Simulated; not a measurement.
# Cu4DyHo, PBE: a self-consistent calculation at fixed positions

Program: an electronic-structure code (development build), plane waves with its own PAW datasets. The cell is a known structure type with other elements put in, then strained and with its atoms displaced. It was generated, and needn't be a real material.

## Input

Lengths are in Å, energies in eV and positions fractional. Keys for the starting density, mixing and convergence are left out.

```yaml
crystal:
  lattice:
    - [-0.024654, 3.716662, 3.774409]
    - [3.701807, -0.00481, 3.754565]
    - [3.636546, 3.631557, 0.060451]
  atoms:
    - { symbol: Cu, position: [0.392389, 0.404007, 0.362374] }
    - { symbol: Cu, position: [0.855238, 0.374127, 0.342967] }
    - { symbol: Cu, position: [0.400005, 0.354313, 0.875602] }
    - { symbol: Cu, position: [0.362795, 0.883304, 0.367117] }
    - { symbol: Dy, position: [0.98294, 0.96964, 0.017543] }
    - { symbol: Ho, position: [0.788697, 0.725588, 0.710273] }
kpoints:
  mp_grid: { grid: [4, 4, 4], shift: [0.0, 0.0, 0.0] }
magnetization:
  spin_polarized: false
scf:
  occupations: { method: fermi_dirac }
  lower_state_search: "off"
hamiltonian:
  pseudopotentials: { kind: paw }
  xc: pbe
basis:
  ecutwfc: 420
```

## Result

- Free energy: -48420.2883 eV per cell, -8070.0480 eV per atom (its zero depends on the PAW datasets)
- Energy extrapolated to zero smearing: -48419.5983 eV per cell
- Valence electrons: 117
- k-points at the start of the run: 36
- Spin: not polarised

Electrons near each atom are the smooth valence density's integral over a sphere (radii in Å: Cu 1.40, Dy 1.40, Ho 1.40). The spheres may overlap, only waves up to 11 Å⁻¹ are summed, and the values aren't ionic charges.

| Atom | Electrons |
|---|---|
| Cu 1 | 18.66 |
| Cu 2 | 18.65 |
| Cu 3 | 18.61 |
| Cu 4 | 18.59 |
| Dy 5 | 18.02 |
| Ho 6 | 19.09 |

Long-wave Fourier components of the smooth valence density, as its integral over the cell times exp(-iG·r), in electrons:

| h k l | d, Å | Re | Im |
|---|---|---|---|
| 1 0 0 | 4.319 | -7.45 | -1.86 |
| 0 1 0 | 4.288 | -10.3 | -3.92 |
| 1 1 1 | 4.279 | -11.9 | 2.80 |
| 0 0 1 | 4.188 | -7.86 | -12.7 |
| 1 1 0 | 3.733 | 5.92 | 5.16 |
| 0 1 1 | 3.680 | 0.55 | -5.19 |
| 1 0 1 | 3.675 | 0.04 | 0.74 |
| 2 1 1 | 2.648 | 25.1 | 0.11 |
| 1 2 1 | 2.636 | 22.6 | 18.8 |
| 1 -1 0 | 2.633 | 22.4 | -12.0 |
| 1 0 -1 | 2.606 | 21.8 | -2.36 |
| 0 1 -1 | 2.591 | 22.3 | -4.39 |
| 1 1 2 | 2.569 | 20.4 | 16.4 |
| 2 2 1 | 2.261 | 22.5 | 32.0 |

This state isn't known to be the ground state.
